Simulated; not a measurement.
# Re4B4, PBEsol: a self-consistent calculation at fixed positions

Program: an electronic-structure code (development build), plane waves with its own PAW datasets. The cell is a known structure type with other elements put in, at an estimated volume. It was generated, and needn't be a real material.

## Input

Lengths are in Å, energies in eV and positions fractional. Keys for the starting density, mixing and convergence are left out.

```yaml
crystal:
  lattice:
    - [4.172794, 0.0, 0.0]
    - [0.0, 4.172794, 0.0]
    - [0.0, 0.0, 4.172794]
  atoms:
    - { symbol: Re, position: [0.14, 0.14, 0.14] }
    - { symbol: Re, position: [0.36, 0.86, 0.64] }
    - { symbol: Re, position: [0.64, 0.36, 0.86] }
    - { symbol: Re, position: [0.86, 0.64, 0.36] }
    - { symbol: B, position: [0.84, 0.84, 0.84] }
    - { symbol: B, position: [0.66, 0.16, 0.34] }
    - { symbol: B, position: [0.34, 0.66, 0.16] }
    - { symbol: B, position: [0.16, 0.34, 0.66] }
kpoints:
  mp_grid: { grid: [4, 4, 4], shift: [0.0, 0.0, 0.0] }
magnetization:
  spin_polarized: false
scf:
  occupations: { method: fermi_dirac }
  lower_state_search: "off"
hamiltonian:
  pseudopotentials: { kind: paw }
  xc: pbesol
basis:
  ecutwfc: 420
```

## Result

- Free energy: -43556.9273 eV per cell, -5444.6159 eV per atom (its zero depends on the PAW datasets)
- Energy extrapolated to zero smearing: -43556.8515 eV per cell
- Valence electrons: 72
- k-points at the start of the run: 11
- Spin: not polarised

Electrons near each atom are the smooth valence density's integral over a sphere (radii in Å: Re 1.40, B 1.15). The spheres may overlap, only waves up to 11 Å⁻¹ are summed, and the values aren't ionic charges.

| Atom | Electrons |
|---|---|
| Re 1 | 14.85 |
| Re 2 | 14.85 |
| Re 3 | 14.85 |
| Re 4 | 14.85 |
| B 5 | 3.48 |
| B 6 | 3.48 |
| B 7 | 3.48 |
| B 8 | 3.48 |

Long-wave Fourier components of the smooth valence density, as its integral over the cell times exp(-iG·r), in electrons:

| h k l | d, Å | Re | Im |
|---|---|---|---|
| 0 1 1 | 2.951 | 0.00 | -13.5 |
| 0 1 -1 | 2.951 | 0.00 | -13.5 |
| 1 0 1 | 2.951 | 0.00 | -13.5 |
| 1 0 -1 | 2.951 | 0.00 | 13.5 |
| 1 1 0 | 2.951 | 0.00 | -13.5 |
| 1 -1 0 | 2.951 | 0.00 | -13.5 |
| 1 1 1 | 2.409 | 7.08 | 9.19 |
| 1 1 -1 | 2.409 | 7.08 | -9.19 |
| 1 -1 1 | 2.409 | 7.08 | -9.19 |
| 1 -1 -1 | 2.409 | 7.08 | 9.19 |
| 0 0 2 | 2.086 | -4.65 | 0.00 |
| 0 2 0 | 2.086 | -4.65 | 0.00 |
| 2 0 0 | 2.086 | -4.65 | 0.00 |
| 0 1 2 | 1.866 | 0.00 | -9.08 |

This state isn't known to be the ground state.
